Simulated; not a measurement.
# MgC4O4, PBE: a self-consistent calculation at fixed positions

Program: an electronic-structure code (development build), plane waves with its own PAW datasets. The system is an isolated atom, molecule or cluster in a periodic box.

## Input

Lengths are in Å, energies in eV and positions fractional. Keys for the starting density, mixing and convergence are left out.

```yaml
crystal:
  lattice:
    - [12.275038, 0.0, 0.0]
    - [0.0, 12.275038, 0.0]
    - [0.0, 0.0, 12.275038]
  atoms:
    - { symbol: Mg, position: [0.5, 0.5, 0.5] }
    - { symbol: C, position: [0.602840035, 0.602840035, 0.602840035] }
    - { symbol: O, position: [0.656929707, 0.656929707, 0.656929707] }
    - { symbol: C, position: [0.602840035, 0.397159965, 0.397159965] }
    - { symbol: O, position: [0.656929707, 0.343070293, 0.343070293] }
    - { symbol: C, position: [0.397159965, 0.602840035, 0.397159965] }
    - { symbol: O, position: [0.343070293, 0.656929707, 0.343070293] }
    - { symbol: C, position: [0.397159965, 0.397159965, 0.602840035] }
    - { symbol: O, position: [0.343070293, 0.343070293, 0.656929707] }
kpoints:
  mp_grid: { grid: [1, 1, 1], shift: [0.0, 0.0, 0.0] }
magnetization:
  spin_polarized: false
scf:
  occupations: { method: cold, width: 0.1093 }
  lower_state_search: "off"
hamiltonian:
  pseudopotentials: { kind: paw }
  xc: pbe
basis:
  ecutwfc: 420
```

## Result

- Free energy: -5189.1620 eV per cell, -576.5736 eV per atom (its zero depends on the PAW datasets)
- Energy extrapolated to zero smearing: -5189.1253 eV per cell
- Valence electrons: 50
- k-points at the start of the run: 1
- Spin: not polarised

Electrons near each atom are the smooth valence density's integral over a sphere (radii in Å: Mg 1.40, C 1.06, O 0.95). The spheres may overlap, only waves up to 11 Å⁻¹ are summed, and the values aren't ionic charges.

| Atom | Electrons |
|---|---|
| Mg 1 | 9.18 |
| C 2 | 4.76 |
| O 3 | 5.96 |
| C 4 | 4.76 |
| O 5 | 5.96 |
| C 6 | 4.76 |
| O 7 | 5.96 |
| C 8 | 4.76 |
| O 9 | 5.96 |

Long-wave Fourier components of the smooth valence density, as its integral over the cell times exp(-iG·r), in electrons:

| h k l | d, Å | Re | Im |
|---|---|---|---|
| 0 0 1 | 12.275 | -34.8 | 0.00 |
| 0 1 0 | 12.275 | -34.8 | 0.00 |
| 1 0 0 | 12.275 | -34.8 | 0.00 |
| 0 1 1 | 8.680 | 25.8 | 0.00 |
| 0 1 -1 | 8.680 | 25.8 | 0.00 |
| 1 0 1 | 8.680 | 25.8 | 0.00 |
| 1 0 -1 | 8.680 | 25.8 | 0.00 |
| 1 1 0 | 8.680 | 25.8 | 0.00 |
| 1 -1 0 | 8.680 | 25.8 | 0.00 |
| 1 1 1 | 7.087 | -20.1 | -16.3 |
| 1 1 -1 | 7.087 | -20.1 | 16.3 |
| 1 -1 1 | 7.087 | -20.1 | 16.3 |
| 1 -1 -1 | 7.087 | -20.1 | -16.3 |
| 0 0 2 | 6.138 | 3.89 | 0.00 |

This state isn't known to be the ground state.
